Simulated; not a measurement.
# Se4As4Nd4, PBE: a self-consistent calculation at fixed positions

Program: an electronic-structure code (development build), plane waves with its own PAW datasets. The cell is strained, with displaced atoms. It was generated, and needn't be a real material.

## Input

Lengths are in Å, energies in eV and positions fractional. Keys for the starting density, mixing and convergence are left out.

```yaml
crystal:
  lattice:
    - [4.021239, -0.011124, -0.036716]
    - [-0.011125, 4.015617, 0.031158]
    - [-0.160528, 0.136209, 17.749645]
  atoms:
    - { symbol: Se, position: [0.271457, 0.820257, 0.190266] }
    - { symbol: Se, position: [0.263367, 0.762561, 0.693655] }
    - { symbol: Se, position: [0.76115, 0.214884, 0.81775] }
    - { symbol: Se, position: [0.70004, 0.251463, 0.309999] }
    - { symbol: As, position: [0.285102, 0.194676, 0.990184] }
    - { symbol: As, position: [0.226156, 0.263319, 0.492318] }
    - { symbol: As, position: [0.805418, 0.713944, 0.017044] }
    - { symbol: As, position: [0.665843, 0.762222, 0.488929] }
    - { symbol: Nd, position: [0.207192, 0.733994, 0.349745] }
    - { symbol: Nd, position: [0.19798, 0.756926, 0.850294] }
    - { symbol: Nd, position: [0.786733, 0.276524, 0.632429] }
    - { symbol: Nd, position: [0.7342, 0.241757, 0.131455] }
kpoints:
  mp_grid: { grid: [5, 5, 1], shift: [0.5, 0.5, 0.5] }
magnetization:
  spin_polarized: false
scf:
  occupations: { method: fermi_dirac }
  lower_state_search: "off"
hamiltonian:
  pseudopotentials: { kind: paw }
  xc: pbe
basis:
  ecutwfc: 420
```

## Result

- Free energy: -70634.2822 eV per cell, -5886.1902 eV per atom (its zero depends on the PAW datasets)
- Energy extrapolated to zero smearing: -70633.1019 eV per cell
- Valence electrons: 180
- k-points at the start of the run: 13
- Spin: not polarised

Electrons near each atom are the smooth valence density's integral over a sphere (radii in Å: Se 1.40, As 1.40, Nd 1.40). The spheres may overlap, only waves up to 11 Å⁻¹ are summed, and the values aren't ionic charges.

| Atom | Electrons |
|---|---|
| Se 1 | 15.13 |
| Se 2 | 15.11 |
| Se 3 | 15.17 |
| Se 4 | 15.12 |
| As 5 | 13.87 |
| As 6 | 13.94 |
| As 7 | 13.95 |
| As 8 | 13.94 |
| Nd 9 | 11.53 |
| Nd 10 | 11.61 |
| Nd 11 | 11.48 |
| Nd 12 | 11.60 |

Long-wave Fourier components of the smooth valence density, as its integral over the cell times exp(-iG·r), in electrons:

| h k l | d, Å | Re | Im |
|---|---|---|---|
| 0 0 1 | 17.746 | 1.06 | -2.57 |
| 0 0 2 | 8.873 | 2.42 | 2.53 |
| 0 0 3 | 5.915 | -1.50 | -5.39 |
| 0 0 4 | 4.436 | 14.7 | -4.35 |
| 1 0 0 | 4.021 | -2.23 | -1.89 |
| 0 1 0 | 4.015 | 8.96 | -0.43 |
| 1 0 -1 | 3.937 | 3.58 | -5.44 |
| 0 1 1 | 3.929 | 6.67 | -1.67 |
| 1 0 1 | 3.906 | 7.35 | 9.12 |
| 0 1 -1 | 3.903 | 5.93 | 0.96 |
| 1 0 -2 | 3.687 | -0.74 | 1.43 |
| 0 1 2 | 3.679 | -0.19 | -4.79 |
| 1 0 2 | 3.638 | 0.43 | 4.63 |
| 0 1 -2 | 3.637 | -9.50 | -3.28 |

This state isn't known to be the ground state.
